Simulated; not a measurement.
# TeF, B3LYP: a self-consistent calculation at fixed positions

Program: an electronic-structure code (development build), plane waves with its own PAW datasets. The system is an isolated atom, molecule or cluster in a periodic box.

## Input

Lengths are in Å, energies in eV and positions fractional. Keys for the starting density, mixing and convergence are left out.

```yaml
crystal:
  lattice:
    - [12.390994, 0.0, 0.0]
    - [0.0, 12.390994, 0.0]
    - [0.0, 0.0, 12.390994]
  atoms:
    - { symbol: Te, position: [0.5, 0.5, 0.426398954], spin: 1.0 }
    - { symbol: F, position: [0.5, 0.5, 0.573601046] }
kpoints:
  mp_grid: { grid: [1, 1, 1], shift: [0, 0, 0] }
magnetization:
  spin_polarized: true
scf:
  occupations: { method: fermi_dirac }
hamiltonian:
  pseudopotentials: { kind: paw }
  xc: b3lyp
basis:
  ecutwfc: 420
```

## Result

- Free energy: -7803.7357 eV per cell, -3901.8679 eV per atom (its zero depends on the PAW datasets)
- Energy extrapolated to zero smearing: -7803.7354 eV per cell
- Valence electrons: 23
- k-points at the start of the run: 1
- Spin: collinear
- Total spin moment of the cell: about 1.0 μB

Electrons near each atom are the smooth valence density's integral over a sphere (radii in Å: Te 1.40, F 0.96). The spheres may overlap, only waves up to 11 Å⁻¹ are summed, and the values aren't ionic charges. The spin moments are the program's own, from other spheres that don't overlap.

| Atom | Electrons | Spin moment, μB |
|---|---|---|
| Te 1 | 14.22 | 0.10 |
| F 2 | 6.77 | 0.07 |

Long-wave Fourier components of the smooth valence density, as its integral over the cell times exp(-iG·r), in electrons:

| h k l | d, Å | Re | Im |
|---|---|---|---|
| 0 0 1 | 12.391 | -20.0 | -3.67 |
| 0 1 0 | 12.391 | -22.2 | 0.00 |
| 1 0 0 | 12.391 | -22.3 | 0.00 |
| 0 1 1 | 8.762 | 19.3 | 3.45 |
| 0 1 -1 | 8.762 | 19.3 | -3.45 |
| 1 0 1 | 8.762 | 19.3 | 3.46 |
| 1 0 -1 | 8.762 | 19.3 | -3.46 |
| 1 1 0 | 8.762 | 21.6 | 0.00 |
| 1 -1 0 | 8.762 | 21.5 | 0.00 |
| 1 1 1 | 7.154 | -18.8 | -3.30 |
| 1 1 -1 | 7.154 | -18.8 | 3.30 |
| 1 -1 1 | 7.154 | -18.7 | -3.22 |
| 1 -1 -1 | 7.154 | -18.7 | 3.22 |
| 0 0 2 | 6.196 | 12.2 | 5.70 |

This state isn't known to be the ground state.
